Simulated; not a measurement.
# AlO, PBE: a self-consistent calculation at fixed positions

Program: an electronic-structure code (development build), plane waves with its own PAW datasets. The cell is a known structure type with other elements put in, then strained and with its atoms displaced. It was generated, and needn't be a real material.

## Input

Lengths are in Å, energies in eV and positions fractional. Keys for the starting density, mixing and convergence are left out.

```yaml
crystal:
  lattice:
    - [-0.00921, 2.190779, 2.161626]
    - [2.199038, -0.014206, 2.166622]
    - [2.193647, 2.190384, -0.008815]
  atoms:
    - { symbol: Al, position: [0.976135, 0.948241, 0.057941] }
    - { symbol: O, position: [0.43016, 0.465264, 0.632324] }
kpoints:
  mp_grid: { grid: [7, 7, 7], shift: [0.0, 0.0, 0.5] }
magnetization:
  spin_polarized: false
scf:
  occupations: { method: fermi_dirac }
  lower_state_search: "off"
hamiltonian:
  pseudopotentials: { kind: paw }
  xc: pbe
basis:
  ecutwfc: 420
```

## Result

- Free energy: -1104.8382 eV per cell, -552.4191 eV per atom (its zero depends on the PAW datasets)
- Energy extrapolated to zero smearing: -1104.8268 eV per cell
- Valence electrons: 9
- k-points at the start of the run: 172
- Spin: not polarised

Electrons near each atom are the smooth valence density's integral over a sphere (radii in Å: Al 1.40, O 0.95). The spheres may overlap, only waves up to 11 Å⁻¹ are summed, and the values aren't ionic charges.

| Atom | Electrons |
|---|---|
| Al 1 | 2.38 |
| O 2 | 5.69 |

Long-wave Fourier components of the smooth valence density, as its integral over the cell times exp(-iG·r), in electrons:

| h k l | d, Å | Re | Im |
|---|---|---|---|
| 0 1 0 | 2.537 | -3.68 | -0.80 |
| 1 0 0 | 2.529 | -3.40 | -1.64 |
| 0 0 1 | 2.529 | -2.49 | 2.83 |
| 1 1 1 | 2.515 | -3.70 | 0.69 |
| 0 1 1 | 2.201 | 2.74 | -1.98 |
| 1 0 1 | 2.198 | 3.11 | -1.30 |
| 1 1 0 | 2.168 | 2.61 | 2.03 |
| 1 -1 0 | 1.560 | 1.77 | 0.45 |
| 1 1 2 | 1.550 | 0.90 | -1.58 |
| 0 1 -1 | 1.548 | 0.86 | 1.58 |
| 1 0 -1 | 1.546 | 0.45 | 1.75 |
| 1 2 1 | 1.543 | 1.77 | 0.03 |
| 2 1 1 | 1.539 | 1.70 | 0.46 |
| 1 -1 1 | 1.328 | -1.15 | 0.77 |

This state isn't known to be the ground state.
